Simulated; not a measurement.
# Pb4, a composed functional: a self-consistent calculation at fixed positions

Program: an electronic-structure code (development build), plane waves with its own PAW datasets. The cell is strained, with displaced atoms. It was generated, and needn't be a real material.

## Input

Lengths are in Å, energies in eV and positions fractional. Keys for the starting density, mixing and convergence are left out.

```yaml
crystal:
  lattice:
    - [-4.749431, -0.060052, 0.062118]
    - [-0.062118, -0.043599, 4.986352]
    - [-2.345723, 4.865177, 2.480636]
  atoms:
    - { symbol: Pb, position: [0.062304, 0.922805, 0.968069] }
    - { symbol: Pb, position: [0.471029, 0.4911, 0.061049] }
    - { symbol: Pb, position: [0.289074, 0.795519, 0.51684] }
    - { symbol: Pb, position: [0.74914, 0.202287, 0.515004] }
kpoints:
  mp_grid: { grid: [3, 3, 2], shift: [0, 0, 0] }
magnetization:
  spin_polarized: false
scf:
  occupations: { method: cold, width: 0.0519 }
hamiltonian:
  pseudopotentials: { kind: paw }
  xc:
    exchange: pbe
    correlation: pbe
    exx: { coeff: 0.26, omega: 0.179 }
basis:
  ecutwfc: 420
```

## Result

The hybrid ran on the mesh above. Its free energy and density were then corrected to a 4×4×4 mesh, by adding the change that a PBE run showed between the two meshes.

- Free energy: -47639.6345 eV per cell, -11909.9086 eV per atom (its zero depends on the PAW datasets)
- Valence electrons: 56
- k-points at the start of the run: 10
- Spin: not polarised

Electrons near each atom are the smooth valence density's integral over a sphere (radii in Å: Pb 1.40). The spheres may overlap, only waves up to 11 Å⁻¹ are summed, and the values aren't ionic charges.

| Atom | Electrons |
|---|---|
| Pb 1 | 12.09 |
| Pb 2 | 12.04 |
| Pb 3 | 12.07 |
| Pb 4 | 12.03 |

Long-wave Fourier components of the smooth valence density, as its integral over the cell times exp(-iG·r), in electrons:

| h k l | d, Å | Re | Im |
|---|---|---|---|
| 0 0 1 | 4.915 | -0.88 | 0.27 |
| 0 1 0 | 4.477 | 4.74 | 4.24 |
| 0 1 1 | 4.415 | -7.67 | 10.2 |
| 1 0 0 | 4.316 | -3.07 | -5.31 |
| 1 0 1 | 4.234 | 2.56 | -0.46 |
| 1 1 1 | 3.482 | 1.43 | 4.57 |
| 1 -1 0 | 3.395 | -2.72 | -3.30 |
| 1 1 0 | 2.882 | 27.0 | 0.89 |
| 1 1 2 | 2.802 | 24.1 | -4.11 |
| 1 -1 -1 | 2.801 | 22.9 | -3.09 |
| 1 -1 1 | 2.786 | 25.3 | -9.09 |
| 0 1 -1 | 2.760 | -3.47 | -1.39 |
| 1 0 -1 | 2.728 | 1.49 | -7.37 |
| 0 1 2 | 2.717 | 3.08 | 8.76 |

This state isn't known to be the ground state.
